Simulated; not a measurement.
# LiFeC4N4, a composed functional: a self-consistent calculation at fixed positions

Program: an electronic-structure code (development build), plane waves with its own PAW datasets. The cell is a known structure type with other elements put in, at an estimated volume. It was generated, and needn't be a real material.

## Input

Lengths are in Å, energies in eV and positions fractional. Keys for the starting density, mixing and convergence are left out.

```yaml
crystal:
  lattice:
    - [5.634226, 0.0, 0.0]
    - [0.0, 5.634226, 0.0]
    - [0.0, 0.0, 5.634226]
  atoms:
    - { symbol: Li, position: [0.5, 0.5, 0.5] }
    - { symbol: Fe, position: [0.0, 0.0, 0.0] }
    - { symbol: C, position: [0.83314, 0.16686, 0.16686] }
    - { symbol: C, position: [0.16686, 0.16686, 0.83314] }
    - { symbol: C, position: [0.16686, 0.83314, 0.16686] }
    - { symbol: C, position: [0.83314, 0.83314, 0.83314] }
    - { symbol: "N", position: [0.7129, 0.2871, 0.2871] }
    - { symbol: "N", position: [0.2871, 0.2871, 0.7129] }
    - { symbol: "N", position: [0.2871, 0.7129, 0.2871] }
    - { symbol: "N", position: [0.7129, 0.7129, 0.7129] }
kpoints:
  mp_grid: { grid: [2, 2, 2], shift: [0, 0, 0] }
magnetization:
  spin_polarized: false
scf:
  occupations: { method: fermi_dirac, width: 0.0406 }
hamiltonian:
  pseudopotentials: { kind: paw }
  xc: { preset: r2scan0, exx: 0.387 }
basis:
  ecutwfc: 500
```

## Result

The hybrid ran on the mesh above. Its free energy and density were then corrected to a 3×3×3 mesh, by adding the change that an r2SCAN run showed between the two meshes.

- Free energy: -7221.5109 eV per cell, -722.1511 eV per atom (its zero depends on the PAW datasets)
- Valence electrons: 55
- k-points at the start of the run: 4
- Spin: not polarised

Electrons near each atom are the smooth valence density's integral over a sphere (radii in Å: Li 1.40, Fe 1.40, C 1.06, N 1.02). The spheres may overlap, only waves up to 11 Å⁻¹ are summed, and the values aren't ionic charges.

| Atom | Electrons |
|---|---|
| Li 1 | 3.08 |
| Fe 2 | 18.47 |
| C 3 | 4.94 |
| C 4 | 4.94 |
| C 5 | 4.94 |
| C 6 | 4.94 |
| N 7 | 5.23 |
| N 8 | 5.23 |
| N 9 | 5.23 |
| N 10 | 5.23 |

Long-wave Fourier components of the smooth valence density, as its integral over the cell times exp(-iG·r), in electrons:

| h k l | d, Å | Re | Im |
|---|---|---|---|
| 0 0 1 | 5.634 | 14.3 | 0.00 |
| 0 1 0 | 5.634 | 14.3 | 0.00 |
| 1 0 0 | 5.634 | 14.3 | 0.00 |
| 0 1 1 | 3.984 | 18.8 | 0.00 |
| 0 1 -1 | 3.984 | 18.8 | 0.00 |
| 1 0 1 | 3.984 | 18.8 | 0.00 |
| 1 0 -1 | 3.984 | 18.8 | 0.00 |
| 1 1 0 | 3.984 | 18.8 | 0.00 |
| 1 -1 0 | 3.984 | 18.8 | 0.00 |
| 1 1 1 | 3.253 | 11.0 | -19.5 |
| 1 1 -1 | 3.253 | 11.0 | 19.5 |
| 1 -1 1 | 3.253 | 11.0 | 19.5 |
| 1 -1 -1 | 3.253 | 11.0 | -19.5 |
| 0 0 2 | 2.817 | -2.55 | 0.00 |

This state isn't known to be the ground state.
